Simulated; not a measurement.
# Fe2Ge2Er, PBE: a self-consistent calculation at fixed positions

Program: an electronic-structure code (development build), plane waves with its own PAW datasets. The cell is strained, with displaced atoms. It was generated, and needn't be a real material.

## Input

Lengths are in Å, energies in eV and positions fractional. Keys for the starting density, mixing and convergence are left out.

```yaml
crystal:
  lattice:
    - [0.04659, 3.93094, -0.008552]
    - [3.940693, 0.04659, 0.113194]
    - [1.8437, 2.000094, -4.961031]
  atoms:
    - { symbol: Fe, position: [0.764379, 0.231861, 0.499919] }
    - { symbol: Fe, position: [0.275815, 0.73691, 0.492153] }
    - { symbol: Ge, position: [0.365245, 0.364974, 0.260851] }
    - { symbol: Ge, position: [0.649206, 0.596442, 0.739411] }
    - { symbol: Er, position: [0.998011, 0.981461, 0.021906] }
kpoints:
  mp_grid: { grid: [5, 5, 4], shift: [0.5, 0.5, 0.5] }
magnetization:
  spin_polarized: true
scf:
  occupations: { method: fermi_dirac }
hamiltonian:
  pseudopotentials: { kind: paw }
  xc: pbe
basis:
  ecutwfc: 420
```

## Result

- Free energy: -29639.9490 eV per cell, -5927.9898 eV per atom (its zero depends on the PAW datasets)
- Energy extrapolated to zero smearing: -29639.8292 eV per cell
- Valence electrons: 82
- k-points at the start of the run: 50
- Spin: collinear
- Total spin moment of the cell: about 4.0 μB

Electrons near each atom are the smooth valence density's integral over a sphere (radii in Å: Fe 1.40, Ge 1.40, Er 1.40). The spheres may overlap, only waves up to 11 Å⁻¹ are summed, and the values aren't ionic charges. The spin moments are the program's own, from other spheres that don't overlap.

| Atom | Electrons | Spin moment, μB |
|---|---|---|
| Fe 1 | 16.15 | 0.70 |
| Fe 2 | 16.13 | 0.74 |
| Ge 3 | 13.63 | -0.02 |
| Ge 4 | 13.53 | -0.02 |
| Er 5 | 19.97 | 2.59 |

Long-wave Fourier components of the smooth valence density, as its integral over the cell times exp(-iG·r), in electrons:

| h k l | d, Å | Re | Im |
|---|---|---|---|
| 0 0 1 | 5.007 | -11.5 | -3.24 |
| 0 1 0 | 3.737 | 0.63 | -0.02 |
| 1 0 1 | 3.665 | 0.65 | -1.33 |
| 1 0 0 | 3.652 | 1.87 | 0.93 |
| 0 1 1 | 3.591 | 3.37 | -1.88 |
| 1 1 1 | 2.814 | 10.4 | 1.36 |
| 1 -1 0 | 2.748 | 10.2 | 0.43 |
| 0 1 -1 | 2.622 | 24.5 | 4.79 |
| 1 0 2 | 2.551 | 25.4 | -3.95 |
| 1 0 -1 | 2.537 | 28.2 | 1.09 |
| 0 0 2 | 2.503 | 15.2 | -2.39 |
| 1 1 0 | 2.494 | 32.0 | 0.97 |
| 0 1 2 | 2.475 | 25.8 | -0.38 |
| 1 -1 1 | 2.456 | 33.4 | -7.23 |

This state isn't known to be the ground state. An open f shell has many self-consistent states, and a run often ends in a higher one.
